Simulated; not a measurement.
# MgH2, r2SCAN: a self-consistent calculation at fixed positions

Program: an electronic-structure code (development build), plane waves with its own PAW datasets. The cell is a known structure type with other elements put in, then strained and with its atoms displaced. It was generated, and needn't be a real material.

## Input

Lengths are in Å, energies in eV and positions fractional. Keys for the starting density, mixing and convergence are left out.

```yaml
crystal:
  lattice:
    - [3.145473, 0.005381, -0.003579]
    - [-1.568076, 2.663412, -0.017871]
    - [-0.004087, -0.025925, 3.584106]
  atoms:
    - { symbol: Mg, position: [0.035956, 0.013638, 0.016297] }
    - { symbol: H, position: [0.299808, 0.643371, 0.497675] }
    - { symbol: H, position: [0.677992, 0.363949, 0.493373] }
kpoints:
  mp_grid: { grid: [7, 7, 5], shift: [0.0, 0.0, 0.5] }
magnetization:
  spin_polarized: false
scf:
  occupations: { method: fermi_dirac }
  lower_state_search: "off"
hamiltonian:
  pseudopotentials: { kind: paw }
  xc: r2scan
basis:
  ecutwfc: 500
```

## Result

- Free energy: -1956.5747 eV per cell, -652.1916 eV per atom (its zero depends on the PAW datasets)
- Energy extrapolated to zero smearing: -1956.5642 eV per cell
- Valence electrons: 12
- k-points at the start of the run: 123
- Spin: not polarised

Electrons near each atom are the smooth valence density's integral over a sphere (radii in Å: Mg 1.40, H 0.66). The spheres may overlap, only waves up to 11 Å⁻¹ are summed, and the values aren't ionic charges.

| Atom | Electrons |
|---|---|
| Mg 1 | 8.79 |
| H 2 | 0.54 |
| H 3 | 0.54 |

Long-wave Fourier components of the smooth valence density, as its integral over the cell times exp(-iG·r), in electrons:

| h k l | d, Å | Re | Im |
|---|---|---|---|
| 0 0 1 | 3.584 | 6.03 | -0.83 |
| 1 0 0 | 2.713 | 6.03 | -1.55 |
| 1 -1 0 | 2.705 | 6.02 | -1.00 |
| 0 1 0 | 2.666 | 5.83 | -0.55 |
| 1 0 -1 | 2.173 | 6.33 | -0.73 |
| 1 -1 1 | 2.165 | 6.27 | -1.40 |
| 0 1 -1 | 2.154 | 6.61 | 0.07 |
| 1 0 1 | 2.154 | 6.04 | -1.90 |
| 1 -1 -1 | 2.153 | 6.45 | -0.20 |
| 0 1 1 | 2.124 | 6.42 | -1.11 |
| 0 0 2 | 1.792 | 5.85 | -1.05 |
| 2 -1 0 | 1.573 | 4.95 | -1.65 |
| 1 1 0 | 1.550 | 4.94 | -1.44 |
| 1 -2 0 | 1.545 | 5.16 | -0.21 |

This state isn't known to be the ground state.
